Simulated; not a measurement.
# Zn2Pb2Hf2, PBEsol: a self-consistent calculation at fixed positions

Program: an electronic-structure code (development build), plane waves with its own PAW datasets. The cell is a known structure type with other elements put in, at an estimated volume. It was generated, and needn't be a real material.

## Input

Lengths are in Å, energies in eV and positions fractional. Keys for the starting density, mixing and convergence are left out.

```yaml
crystal:
  lattice:
    - [4.492566, 0.0, 0.0]
    - [-2.246283, 3.890678, 0.0]
    - [0.0, 0.0, 9.097422]
  atoms:
    - { symbol: Zn, position: [0.3333, 0.6667, 0.75] }
    - { symbol: Zn, position: [0.6666, 0.3333, 0.25] }
    - { symbol: Pb, position: [0.3333, 0.6667, 0.25] }
    - { symbol: Pb, position: [0.6666, 0.3333, 0.75] }
    - { symbol: Hf, position: [0.0, 0.0, 0.0] }
    - { symbol: Hf, position: [0.0, 0.0, 0.5] }
kpoints:
  mp_grid: { grid: [5, 5, 2], shift: [0.0, 0.0, 0.5] }
magnetization:
  spin_polarized: false
scf:
  occupations: { method: fermi_dirac }
  lower_state_search: "off"
hamiltonian:
  pseudopotentials: { kind: paw }
  xc: pbesol
basis:
  ecutwfc: 420
```

## Result

- Free energy: -61263.6887 eV per cell, -10210.6148 eV per atom (its zero depends on the PAW datasets)
- Energy extrapolated to zero smearing: -61263.6060 eV per cell
- Valence electrons: 104
- k-points at the start of the run: 9
- Spin: not polarised

Electrons near each atom are the smooth valence density's integral over a sphere (radii in Å: Zn 1.40, Pb 1.40, Hf 1.40). The spheres may overlap, only waves up to 11 Å⁻¹ are summed, and the values aren't ionic charges.

| Atom | Electrons |
|---|---|
| Zn 1 | 11.31 |
| Zn 2 | 11.31 |
| Pb 3 | 12.19 |
| Pb 4 | 12.19 |
| Hf 5 | 23.51 |
| Hf 6 | 23.51 |

Long-wave Fourier components of the smooth valence density, as its integral over the cell times exp(-iG·r), in electrons:

| h k l | d, Å | Re | Im |
|---|---|---|---|
| 0 0 2 | 4.549 | 1.58 | 0.00 |
| 0 1 0 | 3.891 | 20.8 | 0.00 |
| 1 0 0 | 3.891 | 20.8 | -0.01 |
| 1 -1 0 | 3.891 | 20.8 | -0.01 |
| 0 1 1 | 3.577 | -0.68 | 0.00 |
| 0 1 -1 | 3.577 | 0.68 | 0.00 |
| 1 0 1 | 3.577 | 0.68 | 0.00 |
| 1 0 -1 | 3.577 | -0.68 | 0.00 |
| 1 -1 1 | 3.577 | -0.68 | 0.00 |
| 1 -1 -1 | 3.577 | 0.68 | 0.00 |
| 0 1 2 | 2.957 | 49.8 | 0.00 |
| 0 1 -2 | 2.957 | 49.8 | 0.00 |
| 1 0 2 | 2.957 | 49.8 | 0.00 |
| 1 0 -2 | 2.957 | 49.8 | 0.00 |

This state isn't known to be the ground state.
